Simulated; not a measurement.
# F4Yb2H2, PBE: a self-consistent calculation at fixed positions

Program: an electronic-structure code (development build), plane waves with its own PAW datasets. The cell is a known structure type with other elements put in, at an estimated volume. It was generated, and needn't be a real material.

## Input

Lengths are in Å, energies in eV and positions fractional. Keys for the starting density, mixing and convergence are left out.

```yaml
crystal:
  lattice:
    - [6.12583852, 0.0, 0.0]
    - [0.0, 3.73603155, 0.0]
    - [-1.47281001, 0.0, 4.20567535]
  atoms:
    - { symbol: F, position: [0.571, 0.75, 0.755] }
    - { symbol: F, position: [0.429, 0.25, 0.245] }
    - { symbol: Yb, position: [0.1918, 0.75, 0.331] }
    - { symbol: Yb, position: [0.8082, 0.25, 0.669] }
    - { symbol: F, position: [0.058, 0.75, 0.771] }
    - { symbol: F, position: [0.942, 0.25, 0.229] }
    - { symbol: H, position: [0.582, 0.75, 0.988] }
    - { symbol: H, position: [0.418, 0.25, 0.012] }
kpoints:
  mp_grid: { grid: [3, 5, 4], shift: [0.0, 0.5, 0.0] }
magnetization:
  spin_polarized: true
scf:
  occupations: { method: fermi_dirac }
hamiltonian:
  pseudopotentials: { kind: paw }
  xc: pbe
basis:
  ecutwfc: 420
```

## Result

- Free energy: -30859.3662 eV per cell, -3857.4208 eV per atom (its zero depends on the PAW datasets)
- Energy extrapolated to zero smearing: -30859.3198 eV per cell
- Valence electrons: 78
- k-points at the start of the run: 21
- Spin: collinear, with every site's spin moment under 0.01 μB

Electrons near each atom are the smooth valence density's integral over a sphere (radii in Å: F 0.96, Yb 1.40, H 0.66). The spheres may overlap, only waves up to 11 Å⁻¹ are summed, and the values aren't ionic charges.

| Atom | Electrons |
|---|---|
| F 1 | 6.83 |
| F 2 | 6.83 |
| Yb 3 | 22.15 |
| Yb 4 | 22.15 |
| F 5 | 6.74 |
| F 6 | 6.74 |
| H 7 | 0.90 |
| H 8 | 0.90 |

Long-wave Fourier components of the smooth valence density, as its integral over the cell times exp(-iG·r), in electrons:

| h k l | d, Å | Re | Im |
|---|---|---|---|
| 1 0 0 | 5.782 | 14.1 | 0.00 |
| 0 0 1 | 4.206 | -15.4 | 0.00 |
| 1 0 -1 | 4.108 | 25.3 | 0.00 |
| 1 1 0 | 3.138 | 30.3 | 0.00 |
| 1 -1 0 | 3.138 | -30.3 | 0.00 |
| 1 0 1 | 2.966 | -33.2 | 0.00 |
| 2 0 0 | 2.891 | -8.96 | 0.00 |
| 2 0 -1 | 2.865 | 17.1 | 0.00 |
| 0 1 1 | 2.793 | 6.92 | 0.00 |
| 0 1 -1 | 2.793 | -6.92 | 0.00 |
| 1 1 -1 | 2.764 | -23.9 | 0.00 |
| 1 -1 -1 | 2.764 | 23.9 | 0.00 |
| 1 1 1 | 2.323 | -4.30 | 0.00 |
| 1 -1 1 | 2.323 | 4.30 | 0.00 |

This state isn't known to be the ground state.
